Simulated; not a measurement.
# Ge3U, PBE: a self-consistent calculation at fixed positions

Program: an electronic-structure code (development build), plane waves with its own PAW datasets. The cell is a known structure type with other elements put in, at an estimated volume. It was generated, and needn't be a real material.

## Input

Lengths are in Å, energies in eV and positions fractional. Keys for the starting density, mixing and convergence are left out.

```yaml
crystal:
  lattice:
    - [4.217151, 0.0, 0.0]
    - [0.0, 4.217151, 0.0]
    - [0.0, 0.0, 4.217151]
  atoms:
    - { symbol: Ge, position: [0.0, 0.5, 0.5] }
    - { symbol: Ge, position: [0.5, 0.0, 0.5] }
    - { symbol: Ge, position: [0.5, 0.5, 0.0] }
    - { symbol: U, position: [0.0, 0.0, 0.0] }
kpoints:
  mp_grid: { grid: [4, 4, 4], shift: [0.0, 0.0, 0.0] }
magnetization:
  spin_polarized: false
scf:
  occupations: { method: gaussian, width: 0.0595 }
  lower_state_search: "off"
hamiltonian:
  pseudopotentials: { kind: paw }
  xc: pbe
basis:
  ecutwfc: 420
```

## Result

- Free energy: -26976.7696 eV per cell, -6744.1924 eV per atom (its zero depends on the PAW datasets)
- Energy extrapolated to zero smearing: -26976.7632 eV per cell
- Valence electrons: 56
- k-points at the start of the run: 10
- Spin: not polarised

Electrons near each atom are the smooth valence density's integral over a sphere (radii in Å: Ge 1.40, U 1.40). The spheres may overlap, only waves up to 11 Å⁻¹ are summed, and the values aren't ionic charges.

| Atom | Electrons |
|---|---|
| Ge 1 | 12.98 |
| Ge 2 | 12.98 |
| Ge 3 | 12.98 |
| U 4 | 10.89 |

Long-wave Fourier components of the smooth valence density, as the integral over the cell of the density times exp(-iG·r), in electrons:

| h k l | d, Å | Re | Im |
|---|---|---|---|
| 0 0 1 | 4.217 | -2.83 | 0.00 |
| 0 1 0 | 4.217 | -2.83 | 0.00 |
| 1 0 0 | 4.217 | -2.83 | 0.00 |
| 0 1 1 | 2.982 | -4.34 | 0.00 |
| 0 1 -1 | 2.982 | -4.34 | 0.00 |
| 1 0 1 | 2.982 | -4.34 | 0.00 |
| 1 0 -1 | 2.982 | -4.34 | 0.00 |
| 1 1 0 | 2.982 | -4.34 | 0.00 |
| 1 -1 0 | 2.982 | -4.34 | 0.00 |
| 1 1 1 | 2.435 | 28.9 | 0.00 |
| 1 1 -1 | 2.435 | 28.9 | 0.00 |
| 1 -1 1 | 2.435 | 28.9 | 0.00 |
| 1 -1 -1 | 2.435 | 28.9 | 0.00 |
| 0 0 2 | 2.109 | 25.1 | 0.00 |

This state isn't known to be the ground state.
